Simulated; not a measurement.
# ScNi3B, a composed functional: a self-consistent calculation at fixed positions

Program: an electronic-structure code (development build), plane waves with its own PAW datasets. The cell is a known structure type with other elements put in, then strained and with its atoms displaced. It was generated, and needn't be a real material.

## Input

Lengths are in Å, energies in eV and positions fractional. Keys for the starting density, mixing and convergence are left out.

```yaml
crystal:
  lattice:
    - [3.954194, -0.019757, -0.085355]
    - [-0.019757, 3.912086, -0.014934]
    - [-0.085355, -0.014934, 3.802617]
  atoms:
    - { symbol: Sc, position: [0.999644, 0.999682, 0.99736] }
    - { symbol: Ni, position: [0.989306, 0.51179, 0.510655] }
    - { symbol: Ni, position: [0.508938, 0.008673, 0.495035] }
    - { symbol: Ni, position: [0.499265, 0.497474, 0.00408] }
    - { symbol: B, position: [0.512876, 0.497061, 0.518361] }
kpoints:
  mp_grid: { grid: [5, 5, 5], shift: [0.0, 0.0, 0.0] }
magnetization:
  spin_polarized: false
scf:
  occupations: { method: fermi_dirac }
  lower_state_search: "off"
hamiltonian:
  pseudopotentials: { kind: paw }
  xc: { exchange: { b88: 0.62, slater: 0.38 }, correlation: lda }
basis:
  ecutwfc: 420
```

## Result

- Free energy: -19808.5336 eV per cell, -3961.7067 eV per atom (its zero depends on the PAW datasets)
- Energy extrapolated to zero smearing: -19808.4664 eV per cell
- Valence electrons: 68
- k-points at the start of the run: 63
- Spin: not polarised

Electrons near each atom are the smooth valence density's integral over a sphere (radii in Å: Sc 1.40, Ni 1.38, B 1.15). The spheres may overlap, only waves up to 11 Å⁻¹ are summed, and the values aren't ionic charges.

| Atom | Electrons |
|---|---|
| Sc 1 | 9.65 |
| Ni 2 | 18.07 |
| Ni 3 | 18.08 |
| Ni 4 | 18.20 |
| B 5 | 3.54 |

Long-wave Fourier components of the smooth valence density, as its integral over the cell times exp(-iG·r), in electrons:

| h k l | d, Å | Re | Im |
|---|---|---|---|
| 1 0 0 | 3.951 | -9.44 | 2.00 |
| 0 1 0 | 3.912 | -9.40 | 0.03 |
| 0 0 1 | 3.800 | -9.31 | 0.51 |
| 1 0 -1 | 2.801 | -5.91 | -3.37 |
| 1 -1 0 | 2.794 | -5.87 | -2.13 |
| 1 1 0 | 2.766 | -5.93 | 1.76 |
| 0 1 -1 | 2.737 | -5.96 | 0.58 |
| 0 1 1 | 2.715 | -6.14 | -1.41 |
| 1 0 1 | 2.680 | -6.04 | -0.20 |
| 1 -1 -1 | 2.279 | 38.5 | 2.11 |
| 1 1 -1 | 2.276 | 38.5 | -0.51 |
| 1 -1 1 | 2.224 | 38.0 | 1.04 |
| 1 1 1 | 2.198 | 37.6 | -1.55 |
| 2 0 0 | 1.976 | 35.4 | 0.26 |

This state isn't known to be the ground state.
